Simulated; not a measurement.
# KAg2PS4, PBE: a self-consistent calculation at fixed positions

Program: an electronic-structure code (development build), plane waves with its own PAW datasets. The cell is strained, with displaced atoms. It was generated, and needn't be a real material.

## Input

Lengths are in Å, energies in eV and positions fractional. Keys for the starting density, mixing and convergence are left out.

```yaml
crystal:
  lattice:
    - [-3.123108, 3.503007, 3.995122]
    - [3.348821, -3.174236, 3.911267]
    - [3.1369, 3.188029, -3.727611]
  atoms:
    - { symbol: K, position: [0.515475, 0.504218, 0.027698] }
    - { symbol: Ag, position: [0.722104, 0.23438, 0.483377] }
    - { symbol: Ag, position: [0.247442, 0.710091, 0.485401] }
    - { symbol: P, position: [0.99557, 0.00225, 0.968779] }
    - { symbol: S, position: [0.337901, 0.328409, 0.389408] }
    - { symbol: S, position: [0.660152, 0.004047, 0.029726] }
    - { symbol: S, position: [0.955357, 0.974635, 0.640281] }
    - { symbol: S, position: [0.045071, 0.706556, 0.009388] }
kpoints:
  mp_grid: { grid: [4, 4, 4], shift: [0.0, 0.0, 0.0] }
magnetization:
  spin_polarized: false
scf:
  occupations: { method: fermi_dirac, width: 0.112 }
  lower_state_search: "off"
hamiltonian:
  pseudopotentials: { kind: paw }
  xc: pbe
basis:
  ecutwfc: 420
```

## Result

- Free energy: -21084.4197 eV per cell, -2635.5525 eV per atom (its zero depends on the PAW datasets)
- Energy extrapolated to zero smearing: -21084.4188 eV per cell
- Valence electrons: 76
- k-points at the start of the run: 36
- Spin: not polarised

Electrons near each atom are the smooth valence density's integral over a sphere (radii in Å: K 1.40, Ag 1.40, P 1.39, S 1.32). The spheres may overlap, only waves up to 11 Å⁻¹ are summed, and the values aren't ionic charges.

| Atom | Electrons |
|---|---|
| K 1 | 7.87 |
| Ag 2 | 18.19 |
| Ag 3 | 18.05 |
| P 4 | 5.84 |
| S 5 | 5.44 |
| S 6 | 5.47 |
| S 7 | 5.85 |
| S 8 | 5.59 |

Long-wave Fourier components of the smooth valence density, as the integral over the cell of the density times exp(-iG·r), in electrons:

| h k l | d, Å | Re | Im |
|---|---|---|---|
| 1 0 0 | 5.309 | -2.33 | 0.48 |
| 0 1 0 | 5.148 | -0.48 | 0.70 |
| 0 1 -1 | 4.900 | 3.86 | 1.29 |
| 1 0 -1 | 4.870 | 2.37 | -1.42 |
| 0 0 1 | 4.650 | -19.2 | -4.14 |
| 1 -1 0 | 4.647 | -17.4 | 2.30 |
| 1 1 -1 | 3.939 | -24.5 | -5.89 |
| 1 -1 1 | 3.337 | 26.3 | 0.24 |
| 1 -1 -1 | 3.239 | 26.0 | -5.44 |
| 1 1 0 | 3.161 | 32.0 | 15.5 |
| 2 0 -1 | 3.029 | 32.5 | -7.21 |
| 0 2 -1 | 2.981 | 29.7 | 0.25 |
| 1 0 1 | 2.872 | -2.11 | 7.51 |
| 1 1 -2 | 2.871 | 28.6 | 9.65 |

This state isn't known to be the ground state.
